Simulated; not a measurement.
# Bi2O4Al2Sr2, PBE: a self-consistent calculation at fixed positions

Program: an electronic-structure code (development build), plane waves with its own PAW datasets. The cell is a known structure type with other elements put in, at an estimated volume. It was generated, and needn't be a real material.

## Input

Lengths are in Å, energies in eV and positions fractional. Keys for the starting density, mixing and convergence are left out.

```yaml
crystal:
  lattice:
    - [5.446442, 0.0, 0.0]
    - [2.723221, -6.055243, 0.0]
    - [0.0, 0.0, -5.331613]
  atoms:
    - { symbol: Bi, position: [0.0796, 0.8408, 0.75] }
    - { symbol: Bi, position: [0.9204, 0.1592, 0.25] }
    - { symbol: O, position: [0.247, 0.0, 0.0] }
    - { symbol: O, position: [0.753, 0.0, 0.5] }
    - { symbol: O, position: [0.753, 0.0, 0.0] }
    - { symbol: O, position: [0.247, 0.0, 0.5] }
    - { symbol: Al, position: [0.7456, 0.5088, 0.75] }
    - { symbol: Al, position: [0.2544, 0.4912, 0.25] }
    - { symbol: Sr, position: [0.3943, 0.2114, 0.75] }
    - { symbol: Sr, position: [0.6057, 0.7886, 0.25] }
kpoints:
  mp_grid: { grid: [4, 3, 4], shift: [0.0, 0.0, 0.0] }
magnetization:
  spin_polarized: false
scf:
  occupations: { method: fermi_dirac }
  lower_state_search: "off"
hamiltonian:
  pseudopotentials: { kind: paw }
  xc: pbe
basis:
  ecutwfc: 420
```

## Result

- Free energy: -35223.9396 eV per cell, -3522.3940 eV per atom (its zero depends on the PAW datasets)
- Energy extrapolated to zero smearing: -35223.8617 eV per cell
- Valence electrons: 80
- k-points at the start of the run: 21
- Spin: not polarised

Electrons near each atom are the smooth valence density's integral over a sphere (radii in Å: Bi 1.40, O 0.95, Al 1.40, Sr 1.40). The spheres may overlap, only waves up to 11 Å⁻¹ are summed, and the values aren't ionic charges.

| Atom | Electrons |
|---|---|
| Bi 1 | 13.07 |
| Bi 2 | 13.07 |
| O 3 | 5.78 |
| O 4 | 5.78 |
| O 5 | 5.78 |
| O 6 | 5.78 |
| Al 7 | 1.81 |
| Al 8 | 1.81 |
| Sr 9 | 8.37 |
| Sr 10 | 8.37 |

Long-wave Fourier components of the smooth valence density, as its integral over the cell times exp(-iG·r), in electrons:

| h k l | d, Å | Re | Im |
|---|---|---|---|
| 0 1 0 | 6.055 | 35.7 | 0.00 |
| 1 0 0 | 4.967 | 8.89 | 0.00 |
| 1 1 0 | 4.967 | 8.89 | 0.00 |
| 0 1 1 | 4.002 | -5.02 | 0.00 |
| 0 1 -1 | 4.002 | 5.02 | 0.00 |
| 1 0 1 | 3.634 | 14.4 | 0.00 |
| 1 0 -1 | 3.634 | -14.4 | 0.00 |
| 1 1 1 | 3.634 | -14.4 | 0.00 |
| 1 1 -1 | 3.634 | 14.4 | 0.00 |
| 1 2 0 | 3.243 | 5.56 | 0.00 |
| 1 -1 0 | 3.243 | 5.56 | 0.00 |
| 0 2 0 | 3.028 | 4.33 | 0.00 |
| 1 2 1 | 2.771 | -22.8 | 0.00 |
| 1 2 -1 | 2.771 | 22.8 | 0.00 |

This state isn't known to be the ground state.
